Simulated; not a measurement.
# TlCl, r2SCAN: a self-consistent calculation at fixed positions

Program: an electronic-structure code (development build), plane waves with its own PAW datasets. The cell is a known structure type with other elements put in, at an estimated volume. It was generated, and needn't be a real material.

## Input

Lengths are in Å, energies in eV and positions fractional. Keys for the starting density, mixing and convergence are left out.

```yaml
crystal:
  lattice:
    - [3.47205, 0.0, 0.0]
    - [0.0, 3.47205, 0.0]
    - [0.0, 0.0, 3.47205]
  atoms:
    - { symbol: Tl, position: [0.0, 0.0, 0.0] }
    - { symbol: Cl, position: [0.5, 0.5, 0.5] }
kpoints:
  mp_grid: { grid: [5, 5, 5], shift: [0.5, 0.5, 0.5] }
magnetization:
  spin_polarized: false
scf:
  occupations: { method: fermi_dirac, width: 0.0216 }
  lower_state_search: "off"
hamiltonian:
  pseudopotentials: { kind: paw }
  xc: r2scan
basis:
  ecutwfc: 500
```

## Result

- Free energy: -12543.8429 eV per cell, -6271.9214 eV per atom (its zero depends on the PAW datasets)
- Energy extrapolated to zero smearing: -12543.8429 eV per cell
- Valence electrons: 20
- k-points at the start of the run: 10
- Spin: not polarised

Electrons near each atom are the smooth valence density's integral over a sphere (radii in Å: Tl 1.40, Cl 1.28). The spheres may overlap, only waves up to 11 Å⁻¹ are summed, and the values aren't ionic charges.

| Atom | Electrons |
|---|---|
| Tl 1 | 11.27 |
| Cl 2 | 6.30 |

Long-wave Fourier components of the smooth valence density, as its integral over the cell times exp(-iG·r), in electrons:

| h k l | d, Å | Re | Im |
|---|---|---|---|
| 0 0 1 | 3.472 | 3.72 | 0.00 |
| 0 1 0 | 3.472 | 3.72 | 0.00 |
| 1 0 0 | 3.472 | 3.72 | 0.00 |
| 0 1 1 | 2.455 | 7.93 | 0.00 |
| 0 1 -1 | 2.455 | 7.93 | 0.00 |
| 1 0 1 | 2.455 | 7.93 | 0.00 |
| 1 0 -1 | 2.455 | 7.93 | 0.00 |
| 1 1 0 | 2.455 | 7.93 | 0.00 |
| 1 -1 0 | 2.455 | 7.93 | 0.00 |
| 1 1 1 | 2.005 | 2.50 | 0.00 |
| 1 1 -1 | 2.005 | 2.50 | 0.00 |
| 1 -1 1 | 2.005 | 2.50 | 0.00 |
| 1 -1 -1 | 2.005 | 2.50 | 0.00 |
| 0 0 2 | 1.736 | 3.54 | 0.00 |

This state isn't known to be the ground state.
